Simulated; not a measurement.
# Au2TmIn, PBE: a self-consistent calculation at fixed positions

Program: an electronic-structure code (development build), plane waves with its own PAW datasets. The cell matches entry 1510433 of the Crystallography Open Database, at 1.027 times its volume per atom.

## Input

Lengths are in Å, energies in eV and positions fractional. Keys for the starting density, mixing and convergence are left out.

```yaml
crystal:
  lattice:
    - [0.0, 3.458272, 3.458272]
    - [3.458272, 0.0, 3.458272]
    - [3.458272, 3.458272, 0.0]
  atoms:
    - { symbol: Au, position: [0.25, 0.25, 0.25] }
    - { symbol: Au, position: [0.75, 0.75, 0.75] }
    - { symbol: Tm, position: [0.5, 0.5, 0.5] }
    - { symbol: In, position: [0.0, 0.0, 0.0] }
kpoints:
  mp_grid: { grid: [5, 5, 5], shift: [0.0, 0.0, 0.0] }
magnetization:
  spin_polarized: false
scf:
  occupations: { method: cold, width: 0.1309 }
  lower_state_search: "off"
hamiltonian:
  pseudopotentials: { kind: paw }
  xc: pbe
basis:
  ecutwfc: 420
```

## Result

- Free energy: -44810.1202 eV per cell, -11202.5301 eV per atom (its zero depends on the PAW datasets)
- Energy extrapolated to zero smearing: -44810.1453 eV per cell
- Valence electrons: 74
- k-points at the start of the run: 10
- Spin: not polarised

Electrons near each atom are the smooth valence density's integral over a sphere (radii in Å: Au 1.40, Tm 1.40, In 1.40). The spheres may overlap, only waves up to 11 Å⁻¹ are summed, and the values aren't ionic charges.

| Atom | Electrons |
|---|---|
| Au 1 | 17.87 |
| Au 2 | 17.87 |
| Tm 3 | 20.93 |
| In 4 | 11.46 |

Long-wave Fourier components of the smooth valence density, as its integral over the cell times exp(-iG·r), in electrons:

| h k l | d, Å | Re | Im |
|---|---|---|---|
| 0 0 1 | 3.993 | -8.83 | 0.00 |
| 0 1 0 | 3.993 | -8.83 | 0.00 |
| 1 0 0 | 3.993 | -8.83 | 0.00 |
| 1 1 1 | 3.993 | -8.83 | 0.00 |
| 0 1 1 | 3.458 | -0.78 | 0.00 |
| 1 0 1 | 3.458 | -0.78 | 0.00 |
| 1 1 0 | 3.458 | -0.78 | 0.00 |
| 0 1 -1 | 2.445 | 38.8 | 0.00 |
| 1 0 -1 | 2.445 | 38.8 | 0.00 |
| 1 1 2 | 2.445 | 38.8 | 0.00 |
| 1 2 1 | 2.445 | 38.8 | 0.00 |
| 1 -1 0 | 2.445 | 38.8 | 0.00 |
| 2 1 1 | 2.445 | 38.8 | 0.00 |
| 0 1 2 | 2.085 | -7.10 | 0.00 |

This state isn't known to be the ground state.
